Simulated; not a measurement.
# Fe6O16Cd4, PBE: a self-consistent calculation at fixed positions

Program: an electronic-structure code (development build), plane waves with its own PAW datasets. The cell is disordered. It was generated, and needn't be a real material.

## Input

Lengths are in Å, energies in eV and positions fractional. Keys for the starting density, mixing and convergence are left out.

```yaml
crystal:
  lattice:
    - [6.765971, -1.042181, -1.168434]
    - [0.726583, 6.248895, 0.94336]
    - [1.129333, -0.540733, 6.759207]
  atoms:
    - { symbol: Fe, position: [0.686146, 0.144582, 0.287983] }
    - { symbol: Fe, position: [0.134537, 0.191697, 0.640335] }
    - { symbol: Fe, position: [0.237104, 0.782059, 0.678155] }
    - { symbol: Fe, position: [0.303671, 0.210558, 0.276305] }
    - { symbol: O, position: [0.155015, 0.41975, 0.990894] }
    - { symbol: O, position: [0.800831, 0.157868, 0.800103] }
    - { symbol: O, position: [0.454295, 0.181204, 0.568674] }
    - { symbol: O, position: [0.421608, 0.51485, 0.108484] }
    - { symbol: Fe, position: [0.881003, 0.861133, 0.533444] }
    - { symbol: Fe, position: [0.522504, 0.270476, 0.916409] }
    - { symbol: O, position: [0.321948, 0.991313, 0.030533] }
    - { symbol: O, position: [0.076164, 0.779771, 0.281369] }
    - { symbol: O, position: [0.519058, 0.777638, 0.87972] }
    - { symbol: O, position: [0.899802, 0.337924, 0.97228] }
    - { symbol: O, position: [0.623497, 0.998182, 0.675243] }
    - { symbol: O, position: [0.665635, 0.918691, 0.050008] }
    - { symbol: O, position: [0.037039, 0.467486, 0.438858] }
    - { symbol: O, position: [0.186411, 0.537478, 0.221645] }
    - { symbol: Cd, position: [0.721932, 0.432726, 0.572239] }
    - { symbol: Cd, position: [0.753654, 0.576384, 0.162899] }
    - { symbol: Cd, position: [0.421396, 0.792425, 0.312665] }
    - { symbol: Cd, position: [0.994651, 0.915522, 0.964587] }
    - { symbol: O, position: [0.552709, 0.72951, 0.625472] }
    - { symbol: O, position: [0.994463, 0.182106, 0.180409] }
    - { symbol: O, position: [0.820225, 0.638485, 0.825584] }
    - { symbol: O, position: [0.263964, 0.711378, 0.00677] }
kpoints:
  mp_grid: { grid: [3, 3, 3], shift: [0.0, 0.0, 0.5] }
magnetization:
  spin_polarized: false
scf:
  occupations: { method: gaussian, width: 0.0305 }
  lower_state_search: "off"
hamiltonian:
  pseudopotentials: { kind: paw }
  xc: pbe
basis:
  ecutwfc: 420
```

## Result

- Free energy: -68912.9496 eV per cell, -2650.4981 eV per atom (its zero depends on the PAW datasets)
- Energy extrapolated to zero smearing: -68912.9345 eV per cell
- Valence electrons: 272
- k-points at the start of the run: 14
- Spin: not polarised

Electrons near each atom are the smooth valence density's integral over a sphere (radii in Å: Fe 1.40, O 0.95, Cd 1.40). The spheres may overlap, only waves up to 11 Å⁻¹ are summed, and the values aren't ionic charges.

| Atom | Electrons |
|---|---|
| Fe 1 | 15.20 |
| Fe 2 | 15.04 |
| Fe 3 | 15.06 |
| Fe 4 | 15.20 |
| O 5 | 5.31 |
| O 6 | 5.44 |
| O 7 | 5.41 |
| O 8 | 5.47 |
| Fe 9 | 15.10 |
| Fe 10 | 15.03 |
| O 11 | 5.44 |
| O 12 | 5.42 |
| O 13 | 5.29 |
| O 14 | 5.33 |
| O 15 | 5.35 |
| O 16 | 5.44 |
| O 17 | 5.37 |
| O 18 | 5.40 |
| Cd 19 | 18.75 |
| Cd 20 | 18.70 |
| Cd 21 | 18.74 |
| Cd 22 | 18.78 |
| O 23 | 5.45 |
| O 24 | 5.40 |
| O 25 | 5.44 |
| O 26 | 5.42 |

Long-wave Fourier components of the smooth valence density, as its integral over the cell times exp(-iG·r), in electrons:

| h k l | d, Å | Re | Im |
|---|---|---|---|
| 1 0 0 | 6.931 | -4.85 | 10.9 |
| 0 0 1 | 6.848 | 6.31 | -12.2 |
| 0 1 0 | 6.325 | 12.1 | 6.82 |
| 1 0 1 | 4.900 | -4.21 | 8.14 |
| 0 1 1 | 4.864 | -0.46 | 12.0 |
| 1 0 -1 | 4.843 | 7.47 | -15.2 |
| 1 -1 0 | 4.823 | -1.60 | -19.4 |
| 1 1 0 | 4.534 | 11.0 | -9.44 |
| 0 1 -1 | 4.455 | -1.22 | -8.50 |
| 1 -1 -1 | 4.057 | -1.23 | -7.03 |
| 1 1 1 | 3.910 | 8.77 | 27.2 |
| 1 -1 1 | 3.838 | 15.3 | 5.29 |
| 1 1 -1 | 3.663 | 8.35 | -2.77 |
| 2 0 0 | 3.466 | -18.0 | -1.98 |

This state isn't known to be the ground state.
